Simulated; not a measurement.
# Fe4Br8, r2SCAN: a self-consistent calculation at fixed positions

Program: an electronic-structure code (development build), plane waves with its own PAW datasets. The cell is strained, with displaced atoms. It was generated, and needn't be a real material.

## Input

Lengths are in Å, energies in eV and positions fractional. Keys for the starting density, mixing and convergence are left out.

```yaml
crystal:
  lattice:
    - [7.570225, -0.134209, -0.159697]
    - [-3.901341, 6.551539, 0.144767]
    - [-0.131671, 0.061806, 6.112135]
  atoms:
    - { symbol: Fe, position: [0.998501, 0.999824, 0.994622] }
    - { symbol: Fe, position: [0.991748, 0.496855, 0.999892] }
    - { symbol: Fe, position: [0.491799, 0.996201, 0.99823] }
    - { symbol: Fe, position: [0.503484, 0.502122, 0.996331] }
    - { symbol: Br, position: [0.335817, 0.160908, 0.235438] }
    - { symbol: Br, position: [0.332315, 0.66741, 0.244301] }
    - { symbol: Br, position: [0.826299, 0.159801, 0.238603] }
    - { symbol: Br, position: [0.831258, 0.659974, 0.242719] }
    - { symbol: Br, position: [0.170877, 0.332231, 0.758544] }
    - { symbol: Br, position: [0.166476, 0.832878, 0.758971] }
    - { symbol: Br, position: [0.672848, 0.33223, 0.757507] }
    - { symbol: Br, position: [0.664674, 0.842221, 0.763263] }
kpoints:
  mp_grid: { grid: [3, 3, 3], shift: [0.0, 0.0, 0.0] }
magnetization:
  spin_polarized: false
scf:
  occupations: { method: tetrahedron }
  lower_state_search: "off"
hamiltonian:
  pseudopotentials: { kind: paw }
  xc: r2scan
basis:
  ecutwfc: 500
```

## Result

- Free energy: -40288.3891 eV per cell, -3357.3658 eV per atom (its zero depends on the PAW datasets)
- Valence electrons: 120
- k-points at the start of the run: 14
- Spin: not polarised

Electrons near each atom are the smooth valence density's integral over a sphere (radii in Å: Fe 1.40, Br 1.40). The spheres may overlap, only waves up to 11 Å⁻¹ are summed, and the values aren't ionic charges.

| Atom | Electrons |
|---|---|
| Fe 1 | 15.20 |
| Fe 2 | 15.21 |
| Fe 3 | 15.27 |
| Fe 4 | 15.18 |
| Br 5 | 6.08 |
| Br 6 | 6.07 |
| Br 7 | 6.08 |
| Br 8 | 6.08 |
| Br 9 | 6.08 |
| Br 10 | 6.09 |
| Br 11 | 6.09 |
| Br 12 | 6.09 |

Long-wave Fourier components of the smooth valence density, as the integral over the cell of the density times exp(-iG·r), in electrons:

| h k l | d, Å | Re | Im |
|---|---|---|---|
| 1 -1 0 | 6.633 | -0.89 | -0.91 |
| 0 1 0 | 6.481 | 0.54 | 0.19 |
| 1 0 0 | 6.434 | -0.33 | 0.64 |
| 0 0 1 | 6.107 | 60.7 | 0.98 |
| 1 -1 -1 | 4.601 | 0.46 | -1.47 |
| 1 0 -1 | 4.489 | -0.26 | 0.19 |
| 0 1 1 | 4.487 | 0.62 | 0.47 |
| 0 1 -1 | 4.403 | 0.04 | -0.31 |
| 1 -1 1 | 4.392 | -0.28 | -0.14 |
| 1 0 1 | 4.372 | 0.06 | 0.76 |
| 1 -2 0 | 3.809 | -0.04 | 0.78 |
| 2 -1 0 | 3.781 | 0.02 | -0.25 |
| 1 1 0 | 3.696 | 0.05 | -1.99 |
| 2 -2 0 | 3.317 | 34.2 | 1.69 |

This state isn't known to be the ground state. Spin polarisation was switched off, and a magnetic state may lie much lower.
